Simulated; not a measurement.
# V2Si2Ce, a composed functional: a self-consistent calculation at fixed positions

Program: an electronic-structure code (development build), plane waves with its own PAW datasets. The cell is a known structure type with other elements put in, at an estimated volume. It was generated, and needn't be a real material.

## Input

Lengths are in Å, energies in eV and positions fractional. Keys for the starting density, mixing and convergence are left out.

```yaml
crystal:
  lattice:
    - [0.0, 4.10040546, 0.0]
    - [4.10040546, 0.0, 0.0]
    - [2.05020273, 2.05020273, -4.98460152]
  atoms:
    - { symbol: V, position: [0.75, 0.25, 0.5], spin: 2.0 }
    - { symbol: V, position: [0.25, 0.75, 0.5], spin: -2.0 }
    - { symbol: Si, position: [0.375, 0.375, 0.25], spin: 0.0 }
    - { symbol: Si, position: [0.625, 0.625, 0.75], spin: 0.0 }
    - { symbol: Ce, position: [0.0, 0.0, 0.0], spin: 1.0 }
kpoints:
  mp_grid: { grid: [5, 5, 4], shift: [0, 0, 0] }
magnetization:
  spin_polarized: true
scf:
  occupations: { method: fermi_dirac }
hamiltonian:
  pseudopotentials: { kind: paw }
  xc:
    exchange: pbe
    correlation: pbe
    exx: [{ coeff: 0.399, omega: 0.7 }, { coeff: 0.084 }]
basis:
  ecutwfc: 420
```

## Result

- Free energy: -13677.9877 eV per cell, -2735.5975 eV per atom (its zero depends on the PAW datasets)
- Energy extrapolated to zero smearing: -13677.9479 eV per cell
- Valence electrons: 46
- k-points at the start of the run: 33
- Spin: collinear
- Total spin moment of the cell: about 1.0 μB

Electrons near each atom are the smooth valence density's integral over a sphere (radii in Å: V 1.40, Si 1.40, Ce 1.40). The spheres may overlap, only waves up to 11 Å⁻¹ are summed, and the values aren't ionic charges. The spin moments are the program's own, from other spheres that don't overlap.

| Atom | Electrons | Spin moment, μB |
|---|---|---|
| V 1 | 12.50 | 1.72 |
| V 2 | 12.50 | -1.76 |
| Si 3 | 3.88 | -0.01 |
| Si 4 | 3.88 | -0.01 |
| Ce 5 | 9.38 | 0.96 |

Long-wave Fourier components of the smooth valence density, as its integral over the cell times exp(-iG·r), in electrons:

| h k l | d, Å | Re | Im |
|---|---|---|---|
| 0 0 1 | 4.985 | -13.6 | -0.01 |
| 0 1 0 | 3.792 | 3.75 | 0.01 |
| 0 1 1 | 3.792 | 3.75 | -0.01 |
| 1 0 0 | 3.792 | 3.75 | 0.00 |
| 1 0 1 | 3.792 | 3.75 | 0.00 |
| 1 1 1 | 2.899 | -9.91 | 0.00 |
| 1 -1 0 | 2.899 | -9.91 | 0.00 |
| 0 1 2 | 2.582 | 4.34 | 0.00 |
| 0 1 -1 | 2.582 | 4.34 | 0.00 |
| 1 0 2 | 2.582 | 4.36 | 0.00 |
| 1 0 -1 | 2.582 | 4.36 | 0.00 |
| 1 1 0 | 2.506 | 17.5 | 0.00 |
| 1 1 2 | 2.506 | 17.5 | 0.00 |
| 1 -1 1 | 2.506 | 17.5 | 0.00 |

This state isn't known to be the ground state. An open f shell has many self-consistent states, and a run often ends in a higher one.
